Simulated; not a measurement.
# KAgPS4, PBE with spin-orbit coupling: a self-consistent calculation at fixed positions

Program: an electronic-structure code (development build), plane waves with its own PAW datasets. The cell is a crystal's, with a point defect. It was generated, and needn't be a real material.

## Input

Lengths are in Å, energies in eV and positions fractional. Keys for the starting density, mixing and convergence are left out.

```yaml
crystal:
  lattice:
    - [-3.33003, 3.229649, 4.012994]
    - [3.147518, -3.216486, 3.853778]
    - [3.345582, 3.232037, -4.002283]
  atoms:
    - { symbol: K, position: [0.503491, 0.530584, 0.008113] }
    - { symbol: Ag, position: [0.754922, 0.212312, 0.482911] }
    - { symbol: P, position: [0.034145, 0.037582, 0.996881] }
    - { symbol: S, position: [0.311366, 0.325511, 0.339454] }
    - { symbol: S, position: [0.691815, 0.065525, 0.988626] }
    - { symbol: S, position: [0.949759, 0.941485, 0.612301] }
    - { symbol: S, position: [0.01637, 0.675439, 0.973402] }
kpoints:
  mp_grid: { grid: [4, 4, 4], shift: [0.0, 0.0, 0.0] }
magnetization:
  noncollinear: true
  spin_orbit: true
scf:
  occupations: { method: fermi_dirac }
hamiltonian:
  pseudopotentials: { kind: paw_fr }
  xc: pbe
basis:
  ecutwfc: 420
```

## Result

- Free energy: -13496.5029 eV per cell, -1928.0718 eV per atom (its zero depends on the PAW datasets)
- Energy extrapolated to zero smearing: -13496.4499 eV per cell
- Valence electrons: 57
- k-points at the start of the run: 36
- Spin: spinor wavefunctions, with every site's spin moment under 0.01 μB

Electrons near each atom are the smooth valence density's integral over a sphere (radii in Å: K 1.40, Ag 1.40, P 1.39, S 1.32). The spheres may overlap, only waves up to 11 Å⁻¹ are summed, and the values aren't ionic charges.

| Atom | Electrons |
|---|---|
| K 1 | 7.87 |
| Ag 2 | 18.06 |
| P 3 | 6.16 |
| S 4 | 5.74 |
| S 5 | 5.36 |
| S 6 | 5.61 |
| S 7 | 5.40 |

Long-wave Fourier components of the smooth valence density, as its integral over the cell times exp(-iG·r), in electrons:

| h k l | d, Å | Re | Im |
|---|---|---|---|
| 1 0 -1 | 5.121 | -0.84 | -16.9 |
| 1 0 0 | 5.000 | 2.21 | 16.5 |
| 0 1 -1 | 4.983 | -0.84 | 14.7 |
| 0 1 0 | 4.894 | 4.31 | -15.1 |
| 0 0 1 | 4.590 | -2.88 | -1.82 |
| 1 -1 0 | 4.567 | -2.35 | 4.96 |
| 1 1 -1 | 3.930 | -8.26 | -3.41 |
| 1 -1 -1 | 3.244 | 11.6 | -3.06 |
| 1 -1 1 | 3.231 | 13.6 | -2.78 |
| 2 0 -1 | 3.032 | 18.3 | -10.7 |
| 1 1 -2 | 3.031 | 20.9 | 6.81 |
| 1 1 0 | 2.942 | 17.9 | 9.10 |
| 0 2 -1 | 2.929 | 16.1 | -6.44 |
| 1 0 -2 | 2.761 | -0.77 | 16.0 |

This state isn't known to be the ground state.
